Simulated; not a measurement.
# Sr2N4H8, a composed functional: a self-consistent calculation at fixed positions

Program: an electronic-structure code (development build), plane waves with its own PAW datasets. The cell is strained, with displaced atoms. It was generated, and needn't be a real material.

## Input

Lengths are in Å, energies in eV and positions fractional. Keys for the starting density, mixing and convergence are left out.

```yaml
crystal:
  lattice:
    - [-1.8e-05, 5.461425, -0.001202]
    - [5.459099, -1.8e-05, -0.000259]
    - [2.7298, 2.731906, -5.465858]
  atoms:
    - { symbol: Sr, position: [0.002221, 0.999302, 0.99247] }
    - { symbol: Sr, position: [0.746749, 0.256251, 0.498031] }
    - { symbol: "N", position: [0.252233, 0.241244, 0.526102] }
    - { symbol: "N", position: [0.991651, 0.474923, 0.022666] }
    - { symbol: "N", position: [0.516464, 0.010575, 0.976963] }
    - { symbol: "N", position: [0.765455, 0.758654, 0.477982] }
    - { symbol: H, position: [0.851817, 0.702661, 0.612778] }
    - { symbol: H, position: [0.455373, 0.798208, 0.096853] }
    - { symbol: H, position: [0.536425, 0.690155, 0.609298] }
    - { symbol: H, position: [0.440499, 0.101254, 0.113892] }
    - { symbol: H, position: [0.891227, 0.5474, 0.904265] }
    - { symbol: H, position: [0.304975, 0.146651, 0.397103] }
    - { symbol: H, position: [0.207669, 0.554819, 0.897196] }
    - { symbol: H, position: [0.310045, 0.470043, 0.397464] }
kpoints:
  mp_grid: { grid: [4, 4, 4], shift: [0.0, 0.0, 0.0] }
magnetization:
  spin_polarized: false
scf:
  occupations: { method: tetrahedron }
  lower_state_search: "off"
hamiltonian:
  pseudopotentials: { kind: paw }
  xc: { exchange: r2scan, correlation: pbe }
basis:
  ecutwfc: 500
```

## Result

- Free energy: -8784.9340 eV per cell, -627.4953 eV per atom (its zero depends on the PAW datasets)
- Valence electrons: 48
- k-points at the start of the run: 36
- Spin: not polarised

Electrons near each atom are the smooth valence density's integral over a sphere (radii in Å: Sr 1.40, N 1.02, H 0.66). The spheres may overlap, only waves up to 11 Å⁻¹ are summed, and the values aren't ionic charges.

| Atom | Electrons |
|---|---|
| Sr 1 | 8.05 |
| Sr 2 | 8.05 |
| N 3 | 5.06 |
| N 4 | 5.14 |
| N 5 | 5.11 |
| N 6 | 5.04 |
| H 7 | 0.82 |
| H 8 | 0.91 |
| H 9 | 0.79 |
| H 10 | 0.78 |
| H 11 | 0.86 |
| H 12 | 0.82 |
| H 13 | 0.86 |
| H 14 | 0.79 |

Long-wave Fourier components of the smooth valence density, as its integral over the cell times exp(-iG·r), in electrons:

| h k l | d, Å | Re | Im |
|---|---|---|---|
| 0 0 1 | 5.465 | 0.06 | 0.41 |
| 1 0 1 | 4.886 | 7.04 | -6.15 |
| 1 0 0 | 4.885 | 5.94 | 6.37 |
| 0 1 1 | 4.884 | 6.77 | 6.39 |
| 0 1 0 | 4.884 | 6.02 | -6.72 |
| 1 -1 0 | 3.861 | -0.01 | -0.34 |
| 1 1 1 | 3.861 | -0.17 | -0.53 |
| 1 1 2 | 3.154 | -6.74 | 0.95 |
| 1 -1 1 | 3.154 | -6.84 | 1.56 |
| 1 -1 -1 | 3.153 | -6.83 | 0.68 |
| 1 1 0 | 3.153 | -6.78 | 0.07 |
| 1 0 2 | 3.031 | 3.84 | 4.86 |
| 0 1 2 | 3.031 | 3.92 | -4.12 |
| 0 1 -1 | 3.030 | 4.78 | 3.94 |

This state isn't known to be the ground state.
